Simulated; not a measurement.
# TbGe2Co2, PBE: a self-consistent calculation at fixed positions

Program: an electronic-structure code (development build), plane waves with its own PAW datasets. The cell matches entry 1006160 of the Crystallography Open Database, at 0.998 times its volume per atom.

## Input

Lengths are in Å, energies in eV and positions fractional. Keys for the starting density, mixing and convergence are left out.

```yaml
crystal:
  lattice:
    - [-1.98811347, 1.98811347, 5.04598088]
    - [1.98811347, -1.98811347, 5.04598088]
    - [1.98811347, 1.98811347, -5.04598088]
  atoms:
    - { symbol: Tb, position: [0.0, 0.0, 0.0] }
    - { symbol: Ge, position: [0.3725, 0.3725, 0.0] }
    - { symbol: Ge, position: [0.6275, 0.6275, 0.0] }
    - { symbol: Co, position: [0.75, 0.25, 0.5] }
    - { symbol: Co, position: [0.25, 0.75, 0.5] }
kpoints:
  mp_grid: { grid: [5, 5, 6], shift: [0.5, 0.5, 0.0] }
magnetization:
  spin_polarized: true
scf:
  occupations: { method: fermi_dirac }
hamiltonian:
  pseudopotentials: { kind: paw }
  xc: pbe
basis:
  ecutwfc: 420
```

## Result

- Free energy: -28789.0576 eV per cell, -5757.8115 eV per atom (its zero depends on the PAW datasets)
- Energy extrapolated to zero smearing: -28788.9246 eV per cell
- Valence electrons: 81
- k-points at the start of the run: 48
- Spin: collinear
- Total spin moment of the cell: about 6.1 μB

Electrons near each atom are the smooth valence density's integral over a sphere (radii in Å: Tb 1.40, Ge 1.40, Co 1.39). The spheres may overlap, only waves up to 11 Å⁻¹ are summed, and the values aren't ionic charges. The spin moments are the program's own, from other spheres that don't overlap.

| Atom | Electrons | Spin moment, μB |
|---|---|---|
| Tb 1 | 16.77 | 5.86 |
| Ge 2 | 13.42 | -0.01 |
| Ge 3 | 13.42 | -0.01 |
| Co 4 | 16.92 | 0.11 |
| Co 5 | 16.92 | 0.11 |

Long-wave Fourier components of the smooth valence density, as its integral over the cell times exp(-iG·r), in electrons:

| h k l | d, Å | Re | Im |
|---|---|---|---|
| 1 1 -1 | 5.046 | -15.7 | 0.00 |
| 0 1 0 | 3.699 | -1.69 | 0.00 |
| 0 1 -1 | 3.699 | -1.69 | 0.00 |
| 1 0 0 | 3.699 | -1.69 | 0.00 |
| 1 0 -1 | 3.699 | -1.69 | 0.00 |
| 0 0 1 | 2.812 | 5.11 | 0.00 |
| 1 -1 0 | 2.812 | 5.11 | 0.00 |
| 1 2 -2 | 2.568 | 23.1 | 0.00 |
| 1 2 -1 | 2.568 | 23.1 | 0.00 |
| 2 1 -1 | 2.568 | 23.1 | 0.00 |
| 2 1 -2 | 2.568 | 23.1 | 0.00 |
| 2 2 -2 | 2.523 | 15.2 | 0.00 |
| 0 2 -1 | 2.456 | 31.5 | 0.00 |
| 1 1 0 | 2.456 | 31.5 | 0.00 |

This state isn't known to be the ground state. An open f shell has many self-consistent states, and a run often ends in a higher one.
